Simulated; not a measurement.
# H2HfSc4Sn4, a composed functional: a self-consistent calculation at fixed positions

Program: an electronic-structure code (development build), plane waves with its own PAW datasets. The cell is a stack of two films. It was generated, and needn't be a real material.

## Input

Lengths are in Å, energies in eV and positions fractional. Keys for the starting density, mixing and convergence are left out.

```yaml
crystal:
  lattice:
    - [3.690588, 0.014031, 0.031397]
    - [-1.730452, 3.218443, -0.031528]
    - [0.146428, -0.088428, 16.92691]
  atoms:
    - { symbol: H, position: [0.133476, 0.780674, 0.109768] }
    - { symbol: H, position: [0.463352, 0.479354, 0.040088] }
    - { symbol: Hf, position: [0.816828, 0.128346, 0.072066] }
    - { symbol: Sc, position: [0.48596, 0.762151, 0.20048] }
    - { symbol: Sc, position: [0.809998, 0.427405, 0.414132] }
    - { symbol: Sc, position: [0.153545, 0.106525, 0.627059] }
    - { symbol: Sc, position: [0.504095, 0.748878, 0.831748] }
    - { symbol: Sn, position: [0.162866, 0.097259, 0.309857] }
    - { symbol: Sn, position: [0.504315, 0.773764, 0.518466] }
    - { symbol: Sn, position: [0.824171, 0.409982, 0.727719] }
    - { symbol: Sn, position: [0.154525, 0.085407, 0.944135] }
kpoints:
  mp_grid: { grid: [6, 6, 1], shift: [0.5, 0.0, 0.0] }
magnetization:
  spin_polarized: false
scf:
  occupations: { method: gaussian, width: 0.236 }
  lower_state_search: "off"
hamiltonian:
  pseudopotentials: { kind: paw }
  xc: { exchange: r2scan, correlation: pbesol }
basis:
  ecutwfc: 500
```

## Result

- Free energy: -48544.7800 eV per cell, -4413.1618 eV per atom (its zero depends on the PAW datasets)
- Energy extrapolated to zero smearing: -48544.6674 eV per cell
- Valence electrons: 128
- k-points at the start of the run: 18
- Spin: not polarised

Electrons near each atom are the smooth valence density's integral over a sphere (radii in Å: H 0.66, Hf 1.40, Sc 1.40, Sn 1.40). The spheres may overlap, only waves up to 11 Å⁻¹ are summed, and the values aren't ionic charges.

| Atom | Electrons |
|---|---|
| H 1 | 0.68 |
| H 2 | 0.67 |
| Hf 3 | 24.13 |
| Sc 4 | 9.73 |
| Sc 5 | 9.73 |
| Sc 6 | 9.73 |
| Sc 7 | 9.66 |
| Sn 8 | 12.58 |
| Sn 9 | 12.60 |
| Sn 10 | 12.69 |
| Sn 11 | 12.57 |

Long-wave Fourier components of the smooth valence density, as its integral over the cell times exp(-iG·r), in electrons:

| h k l | d, Å | Re | Im |
|---|---|---|---|
| 0 0 1 | 16.924 | 8.85 | -3.63 |
| 0 0 2 | 8.462 | 7.74 | -8.44 |
| 0 0 3 | 5.641 | 5.91 | -12.9 |
| 0 0 4 | 4.231 | 1.73 | -12.8 |
| 0 0 5 | 3.385 | -14.4 | -5.50 |
| 1 0 0 | 3.257 | 4.83 | 9.69 |
| 0 1 0 | 3.225 | 20.4 | -11.8 |
| 1 0 1 | 3.204 | 8.44 | 6.41 |
| 1 0 -1 | 3.192 | 6.25 | 8.44 |
| 0 1 -1 | 3.174 | 19.2 | -0.52 |
| 0 1 1 | 3.162 | 13.6 | -20.9 |
| 1 -1 0 | 3.148 | 1.25 | 20.0 |
| 1 -1 1 | 3.106 | 8.18 | 14.1 |
| 1 -1 -1 | 3.084 | -7.61 | 15.5 |

This state isn't known to be the ground state.
